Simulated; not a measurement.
# GeCs2F6, r2SCAN: a self-consistent calculation at fixed positions

Program: an electronic-structure code (development build), plane waves with its own PAW datasets. The cell matches entry 1010286 of the Crystallography Open Database, at 0.992 times its volume per atom.

## Input

Lengths are in Å, energies in eV and positions fractional. Keys for the starting density, mixing and convergence are left out.

```yaml
crystal:
  lattice:
    - [0.0, 4.482809, 4.482809]
    - [4.482809, 0.0, 4.482809]
    - [4.482809, 4.482809, 0.0]
  atoms:
    - { symbol: Ge, position: [0.0, 0.0, 0.0] }
    - { symbol: Cs, position: [0.25, 0.25, 0.25] }
    - { symbol: Cs, position: [0.75, 0.75, 0.75] }
    - { symbol: F, position: [0.8, 0.2, 0.2] }
    - { symbol: F, position: [0.2, 0.8, 0.2] }
    - { symbol: F, position: [0.2, 0.8, 0.8] }
    - { symbol: F, position: [0.8, 0.2, 0.8] }
    - { symbol: F, position: [0.2, 0.2, 0.8] }
    - { symbol: F, position: [0.8, 0.8, 0.2] }
kpoints:
  mp_grid: { grid: [4, 4, 4], shift: [0.0, 0.0, 0.0] }
magnetization:
  spin_polarized: false
scf:
  occupations: { method: gaussian, width: 0.0141 }
  lower_state_search: "off"
hamiltonian:
  pseudopotentials: { kind: paw }
  xc: r2scan
basis:
  ecutwfc: 500
```

## Result

- Free energy: -20543.0239 eV per cell, -2282.5582 eV per atom (its zero depends on the PAW datasets)
- Energy extrapolated to zero smearing: -20543.0239 eV per cell
- Valence electrons: 74
- k-points at the start of the run: 8
- Spin: not polarised

Electrons near each atom are the smooth valence density's integral over a sphere (radii in Å: Ge 1.40, Cs 1.40, F 0.96). The spheres may overlap, only waves up to 11 Å⁻¹ are summed, and the values aren't ionic charges.

| Atom | Electrons |
|---|---|
| Ge 1 | 15.44 |
| Cs 2 | 6.65 |
| Cs 3 | 6.65 |
| F 4 | 6.78 |
| F 5 | 6.78 |
| F 6 | 6.78 |
| F 7 | 6.78 |
| F 8 | 6.78 |
| F 9 | 6.78 |

Long-wave Fourier components of the smooth valence density, as its integral over the cell times exp(-iG·r), in electrons:

| h k l | d, Å | Re | Im |
|---|---|---|---|
| 0 0 1 | 5.176 | 23.8 | 0.00 |
| 0 1 0 | 5.176 | 23.8 | 0.00 |
| 1 0 0 | 5.176 | 23.8 | 0.00 |
| 1 1 1 | 5.176 | 23.8 | 0.00 |
| 0 1 1 | 4.483 | 15.8 | 0.00 |
| 1 0 1 | 4.483 | 15.8 | 0.00 |
| 1 1 0 | 4.483 | 15.8 | 0.00 |
| 0 1 -1 | 3.170 | 9.30 | 0.00 |
| 1 0 -1 | 3.170 | 9.30 | 0.00 |
| 1 1 2 | 3.170 | 9.30 | 0.00 |
| 1 2 1 | 3.170 | 9.30 | 0.00 |
| 1 -1 0 | 3.170 | 9.30 | 0.00 |
| 2 1 1 | 3.170 | 9.30 | 0.00 |
| 1 1 -1 | 2.703 | 6.89 | 0.00 |

This state isn't known to be the ground state.
